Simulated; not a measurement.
# BiMg4As3, PBE: a self-consistent calculation at fixed positions

Program: an electronic-structure code (development build), plane waves with its own PAW datasets. The cell is a known structure type with other elements put in, then strained and with its atoms displaced. It was generated, and needn't be a real material.

## Input

Lengths are in Å, energies in eV and positions fractional. Keys for the starting density, mixing and convergence are left out.

```yaml
crystal:
  lattice:
    - [4.800286, 0.000702, -0.028383]
    - [0.000702, 4.712107, -0.057533]
    - [-0.053025, -0.10748, 8.673261]
  atoms:
    - { symbol: Bi, position: [0.051019, 0.983856, 0.021902] }
    - { symbol: Mg, position: [0.00063, 0.457421, 0.329346] }
    - { symbol: Mg, position: [0.47912, 0.032945, 0.307277] }
    - { symbol: Mg, position: [0.967536, 0.431387, 0.671657] }
    - { symbol: Mg, position: [0.492557, 0.994393, 0.686546] }
    - { symbol: As, position: [0.041086, 0.940401, 0.510053] }
    - { symbol: As, position: [0.526338, 0.479789, 0.160107] }
    - { symbol: As, position: [0.468643, 0.467935, 0.850391] }
kpoints:
  mp_grid: { grid: [4, 4, 2], shift: [0.5, 0.0, 0.5] }
magnetization:
  spin_polarized: false
scf:
  occupations: { method: fermi_dirac }
  lower_state_search: "off"
hamiltonian:
  pseudopotentials: { kind: paw }
  xc: pbe
basis:
  ecutwfc: 420
```

## Result

- Free energy: -34661.4673 eV per cell, -4332.6834 eV per atom (its zero depends on the PAW datasets)
- Energy extrapolated to zero smearing: -34661.3799 eV per cell
- Valence electrons: 100
- k-points at the start of the run: 16
- Spin: not polarised

Electrons near each atom are the smooth valence density's integral over a sphere (radii in Å: Bi 1.40, Mg 1.40, As 1.40). The spheres may overlap, only waves up to 11 Å⁻¹ are summed, and the values aren't ionic charges.

| Atom | Electrons |
|---|---|
| Bi 1 | 12.67 |
| Mg 2 | 8.88 |
| Mg 3 | 8.92 |
| Mg 4 | 8.87 |
| Mg 5 | 8.90 |
| As 6 | 14.10 |
| As 7 | 13.98 |
| As 8 | 13.95 |

Long-wave Fourier components of the smooth valence density, as its integral over the cell times exp(-iG·r), in electrons:

| h k l | d, Å | Re | Im |
|---|---|---|---|
| 0 0 1 | 8.671 | -0.52 | -1.61 |
| 1 0 0 | 4.800 | -1.94 | -7.03 |
| 0 1 0 | 4.711 | -1.05 | -5.52 |
| 0 0 2 | 4.335 | -7.33 | -4.26 |
| 1 0 -1 | 4.221 | -18.0 | -0.50 |
| 0 1 -1 | 4.183 | -12.7 | -2.73 |
| 1 0 1 | 4.178 | -15.5 | -0.91 |
| 0 1 1 | 4.097 | -13.0 | -2.22 |
| 1 1 0 | 3.362 | 12.3 | -3.26 |
| 1 -1 0 | 3.362 | 9.23 | -12.2 |
| 1 0 -2 | 3.237 | 24.2 | -1.89 |
| 0 1 -2 | 3.230 | 20.8 | 14.5 |
| 1 0 2 | 3.198 | 32.0 | -8.41 |
| 1 1 -1 | 3.163 | 20.9 | 2.53 |

This state isn't known to be the ground state.
